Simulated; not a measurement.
# Lu2I2O2, PBE: a self-consistent calculation at fixed positions

Program: an electronic-structure code (development build), plane waves with its own PAW datasets. The cell is strained, with displaced atoms. It was generated, and needn't be a real material.

## Input

Lengths are in Å, energies in eV and positions fractional. Keys for the starting density, mixing and convergence are left out.

```yaml
crystal:
  lattice:
    - [3.793445, -0.007187, -0.005536]
    - [-0.007187, 3.793525, 0.007034]
    - [-0.013185, 0.016751, 9.053897]
  atoms:
    - { symbol: Lu, position: [0.759801, 0.747456, 0.386325] }
    - { symbol: Lu, position: [0.250405, 0.243216, 0.612659] }
    - { symbol: I, position: [0.25708, 0.263073, 0.181358] }
    - { symbol: I, position: [0.766076, 0.742926, 0.825654] }
    - { symbol: O, position: [0.76194, 0.226714, 0.510619] }
    - { symbol: O, position: [0.255743, 0.74075, 0.500594] }
kpoints:
  mp_grid: { grid: [5, 5, 2], shift: [0.5, 0.5, 0.0] }
magnetization:
  spin_polarized: false
scf:
  occupations: { method: fermi_dirac }
  lower_state_search: "off"
hamiltonian:
  pseudopotentials: { kind: paw }
  xc: pbe
basis:
  ecutwfc: 420
```

## Result

- Free energy: -45635.9381 eV per cell, -7605.9897 eV per atom (its zero depends on the PAW datasets)
- Energy extrapolated to zero smearing: -45635.9381 eV per cell
- Valence electrons: 96
- k-points at the start of the run: 26
- Spin: not polarised

Electrons near each atom are the smooth valence density's integral over a sphere (radii in Å: Lu 1.40, I 1.40, O 0.95). The spheres may overlap, only waves up to 11 Å⁻¹ are summed, and the values aren't ionic charges.

| Atom | Electrons |
|---|---|
| Lu 1 | 23.11 |
| Lu 2 | 23.23 |
| I 3 | 15.16 |
| I 4 | 15.15 |
| O 5 | 5.84 |
| O 6 | 5.84 |

Long-wave Fourier components of the smooth valence density, as its integral over the cell times exp(-iG·r), in electrons:

| h k l | d, Å | Re | Im |
|---|---|---|---|
| 0 0 1 | 9.054 | -33.6 | 0.02 |
| 0 0 2 | 4.527 | 0.55 | 0.02 |
| 0 1 0 | 3.793 | -0.57 | 0.09 |
| 1 0 0 | 3.793 | 2.03 | -0.10 |
| 0 1 1 | 3.503 | 2.57 | 1.66 |
| 1 0 -1 | 3.502 | -4.09 | -0.16 |
| 1 0 1 | 3.495 | 2.68 | 1.31 |
| 0 1 -1 | 3.494 | -5.44 | -0.68 |
| 0 0 3 | 3.018 | -10.4 | 2.47 |
| 0 1 2 | 2.913 | -48.2 | -0.28 |
| 1 0 -2 | 2.912 | 48.3 | -1.73 |
| 1 0 2 | 2.903 | -48.2 | 2.61 |
| 0 1 -2 | 2.902 | 50.6 | 1.35 |
| 1 -1 0 | 2.688 | 41.9 | -1.62 |

This state isn't known to be the ground state.
